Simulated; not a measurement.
# S8Zr4Mn2Y, PBEsol: a self-consistent calculation at fixed positions

Program: an electronic-structure code (development build), plane waves with its own PAW datasets. The cell is a crystal's, with a point defect. It was generated, and needn't be a real material.

## Input

Lengths are in Å, energies in eV and positions fractional. Keys for the starting density, mixing and convergence are left out.

```yaml
crystal:
  lattice:
    - [0.001755, 5.595956, 5.469827]
    - [5.517356, -0.000553, 5.472134]
    - [5.550647, 5.631555, -0.033844]
  atoms:
    - { symbol: S, position: [0.246223, 0.23779, 0.274421] }
    - { symbol: S, position: [0.275007, 0.703562, 0.763012] }
    - { symbol: S, position: [0.263874, 0.238412, 0.749883] }
    - { symbol: S, position: [0.757325, 0.263436, 0.730453] }
    - { symbol: S, position: [0.709289, 0.253039, 0.272048] }
    - { symbol: S, position: [0.767965, 0.750855, 0.7499] }
    - { symbol: S, position: [0.266823, 0.73852, 0.239885] }
    - { symbol: S, position: [0.751698, 0.718699, 0.260732] }
    - { symbol: Zr, position: [0.503707, 0.489846, 0.520265] }
    - { symbol: Zr, position: [0.014208, 0.480029, 0.51086] }
    - { symbol: Zr, position: [0.53009, 0.507138, 0.989235] }
    - { symbol: Zr, position: [0.484283, 0.005003, 0.504583] }
    - { symbol: Mn, position: [0.110179, 0.126309, 0.134277] }
    - { symbol: Mn, position: [0.88403, 0.856441, 0.888031] }
    - { symbol: "Y", position: [0.507198, 0.111988, 0.900138] }
kpoints:
  mp_grid: { grid: [3, 3, 3], shift: [0.5, 0.0, 0.5] }
magnetization:
  spin_polarized: false
scf:
  occupations: { method: fermi_dirac, width: 0.0104 }
  lower_state_search: "off"
hamiltonian:
  pseudopotentials: { kind: paw }
  xc: pbesol
basis:
  ecutwfc: 420
```

## Result

- Free energy: -35137.3635 eV per cell, -2342.4909 eV per atom (its zero depends on the PAW datasets)
- Energy extrapolated to zero smearing: -35137.3585 eV per cell
- Valence electrons: 137
- k-points at the start of the run: 14
- Spin: not polarised

Electrons near each atom are the smooth valence density's integral over a sphere (radii in Å: S 1.32, Zr 1.40, Mn 1.40, Y 1.40). The spheres may overlap, only waves up to 11 Å⁻¹ are summed, and the values aren't ionic charges.

| Atom | Electrons |
|---|---|
| S 1 | 5.33 |
| S 2 | 5.35 |
| S 3 | 5.57 |
| S 4 | 5.62 |
| S 5 | 5.37 |
| S 6 | 5.36 |
| S 7 | 5.27 |
| S 8 | 5.29 |
| Zr 9 | 10.02 |
| Zr 10 | 9.83 |
| Zr 11 | 9.85 |
| Zr 12 | 9.84 |
| Mn 13 | 14.26 |
| Mn 14 | 14.41 |
| Y 15 | 9.54 |

Long-wave Fourier components of the smooth valence density, as its integral over the cell times exp(-iG·r), in electrons:

| h k l | d, Å | Re | Im |
|---|---|---|---|
| 0 0 1 | 6.441 | 5.36 | 6.89 |
| 0 1 0 | 6.390 | 2.64 | -6.84 |
| 1 1 1 | 6.389 | -8.76 | 0.36 |
| 1 0 0 | 6.387 | -10.1 | 0.92 |
| 1 0 1 | 5.614 | -4.92 | -3.37 |
| 0 1 1 | 5.533 | 7.32 | 1.61 |
| 1 1 0 | 5.488 | -6.20 | 3.34 |
| 1 1 2 | 3.953 | -30.1 | -5.15 |
| 0 1 -1 | 3.937 | 24.7 | 2.22 |
| 1 -1 0 | 3.928 | 18.7 | -7.11 |
| 2 1 1 | 3.912 | -16.7 | -1.39 |
| 1 0 -1 | 3.908 | 18.5 | 8.22 |
| 1 2 1 | 3.885 | -27.7 | 1.17 |
| 1 0 2 | 3.387 | -27.5 | -3.81 |

This state isn't known to be the ground state.
